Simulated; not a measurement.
# W2Al2B2, a composed functional: a self-consistent calculation at fixed positions

Program: an electronic-structure code (development build), plane waves with its own PAW datasets. The cell is strained, with displaced atoms. It was generated, and needn't be a real material.

## Input

Lengths are in Å, energies in eV and positions fractional. Keys for the starting density, mixing and convergence are left out.

```yaml
crystal:
  lattice:
    - [3.241621, 0.069066, -0.036583]
    - [1.470819, -6.987763, 0.063366]
    - [0.035445, 0.036431, -3.194873]
  atoms:
    - { symbol: W, position: [0.903595, 0.193656, 0.758737] }
    - { symbol: W, position: [0.17566, 0.82188, 0.329349] }
    - { symbol: Al, position: [0.320165, 0.400242, 0.241807] }
    - { symbol: Al, position: [0.710467, 0.598404, 0.775286] }
    - { symbol: B, position: [0.501271, 0.070264, 0.266149] }
    - { symbol: B, position: [0.546971, 0.950061, 0.753864] }
kpoints:
  mp_grid: { grid: [4, 2, 4], shift: [0, 0, 0] }
magnetization:
  spin_polarized: false
scf:
  occupations: { method: fermi_dirac }
hamiltonian:
  pseudopotentials: { kind: paw }
  xc:
    exchange: pbe
    correlation: pbe
    exx: { coeff: 0.247, omega: 0.193 }
basis:
  ecutwfc: 420
```

## Result

The hybrid ran on the mesh above. Its free energy and density were then corrected to a 6×3×6 mesh, by adding the change that a PBE run showed between the two meshes.

- Free energy: -22160.3180 eV per cell, -3693.3863 eV per atom (its zero depends on the PAW datasets)
- Valence electrons: 40
- k-points at the start of the run: 20
- Spin: not polarised

Electrons near each atom are the smooth valence density's integral over a sphere (radii in Å: W 1.40, Al 1.40, B 1.15). The spheres may overlap, only waves up to 11 Å⁻¹ are summed, and the values aren't ionic charges.

| Atom | Electrons |
|---|---|
| W 1 | 12.68 |
| W 2 | 12.67 |
| Al 3 | 2.57 |
| Al 4 | 2.49 |
| B 5 | 3.28 |
| B 6 | 3.32 |

Long-wave Fourier components of the smooth valence density, as its integral over the cell times exp(-iG·r), in electrons:

| h k l | d, Å | Re | Im |
|---|---|---|---|
| 0 1 0 | 7.016 | 10.7 | -0.79 |
| 0 2 0 | 3.508 | -8.87 | 0.89 |
| 0 0 1 | 3.194 | -3.36 | 0.97 |
| 1 0 0 | 3.186 | 6.51 | -2.05 |
| 1 1 0 | 3.127 | 10.9 | -3.72 |
| 0 1 -1 | 2.932 | -12.4 | -3.21 |
| 0 1 1 | 2.882 | 9.08 | -3.51 |
| 1 -1 0 | 2.717 | -7.21 | 1.30 |
| 1 2 0 | 2.612 | -0.27 | 0.07 |
| 0 2 -1 | 2.388 | -4.71 | -1.14 |
| 0 3 0 | 2.339 | -8.62 | 1.26 |
| 0 2 1 | 2.336 | 7.00 | -2.97 |
| 1 0 1 | 2.286 | -7.77 | 4.48 |
| 1 1 1 | 2.252 | 1.11 | -0.51 |

This state isn't known to be the ground state.
